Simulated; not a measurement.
# Mo2Se4, PBE: a self-consistent calculation at fixed positions

Program: an electronic-structure code (development build), plane waves with its own PAW datasets. The cell is a known structure type with other elements put in, at an estimated volume. It was generated, and needn't be a real material.

## Input

Lengths are in Å, energies in eV and positions fractional. Keys for the starting density, mixing and convergence are left out.

```yaml
crystal:
  lattice:
    - [1.658491, 2.872591, 0.0]
    - [-1.658491, 2.872591, 0.0]
    - [0.0, 0.0, 13.174404]
  atoms:
    - { symbol: Mo, position: [0.33333, 0.33334, 0.25] }
    - { symbol: Mo, position: [0.66666, 0.66667, 0.75] }
    - { symbol: Se, position: [0.33333, 0.33334, 0.621] }
    - { symbol: Se, position: [0.66666, 0.66667, 0.121] }
    - { symbol: Se, position: [0.33333, 0.33334, 0.879] }
    - { symbol: Se, position: [0.66667, 0.66667, 0.379] }
kpoints:
  mp_grid: { grid: [6, 6, 2], shift: [0.0, 0.0, 0.0] }
magnetization:
  spin_polarized: false
scf:
  occupations: { method: cold, width: 0.1743 }
  lower_state_search: "off"
hamiltonian:
  pseudopotentials: { kind: paw }
  xc: pbe
total_charge: -1
basis:
  ecutwfc: 420
```

## Result

- Free energy: -31779.4187 eV per cell, -5296.5698 eV per atom (its zero depends on the PAW datasets)
- Energy extrapolated to zero smearing: -31779.4132 eV per cell
- Valence electrons: 93
- k-points at the start of the run: 14
- Spin: not polarised

Electrons near each atom are the smooth valence density's integral over a sphere (radii in Å: Mo 1.40, Se 1.40). The spheres may overlap, only waves up to 11 Å⁻¹ are summed, and the values aren't ionic charges.

| Atom | Electrons |
|---|---|
| Mo 1 | 12.87 |
| Mo 2 | 12.87 |
| Se 3 | 15.23 |
| Se 4 | 15.23 |
| Se 5 | 15.23 |
| Se 6 | 15.23 |

Long-wave Fourier components of the smooth valence density, as its integral over the cell times exp(-iG·r), in electrons:

| h k l | d, Å | Re | Im |
|---|---|---|---|
| 0 0 2 | 6.587 | -21.4 | 0.00 |
| 0 0 4 | 3.294 | -28.9 | 0.00 |
| 0 1 0 | 2.873 | -28.5 | 0.00 |
| 1 0 0 | 2.873 | -28.5 | 0.00 |
| 1 1 0 | 2.873 | -28.5 | 0.00 |
| 0 1 1 | 2.807 | 12.4 | 0.00 |
| 0 1 -1 | 2.807 | -12.4 | 0.00 |
| 1 0 1 | 2.807 | 12.4 | 0.00 |
| 1 0 -1 | 2.807 | -12.4 | 0.00 |
| 1 1 1 | 2.807 | -12.4 | 0.00 |
| 1 1 -1 | 2.807 | 12.4 | 0.00 |
| 0 1 2 | 2.633 | 5.58 | 0.00 |
| 0 1 -2 | 2.633 | 5.58 | 0.00 |
| 1 0 2 | 2.633 | 5.58 | 0.00 |

This state isn't known to be the ground state.
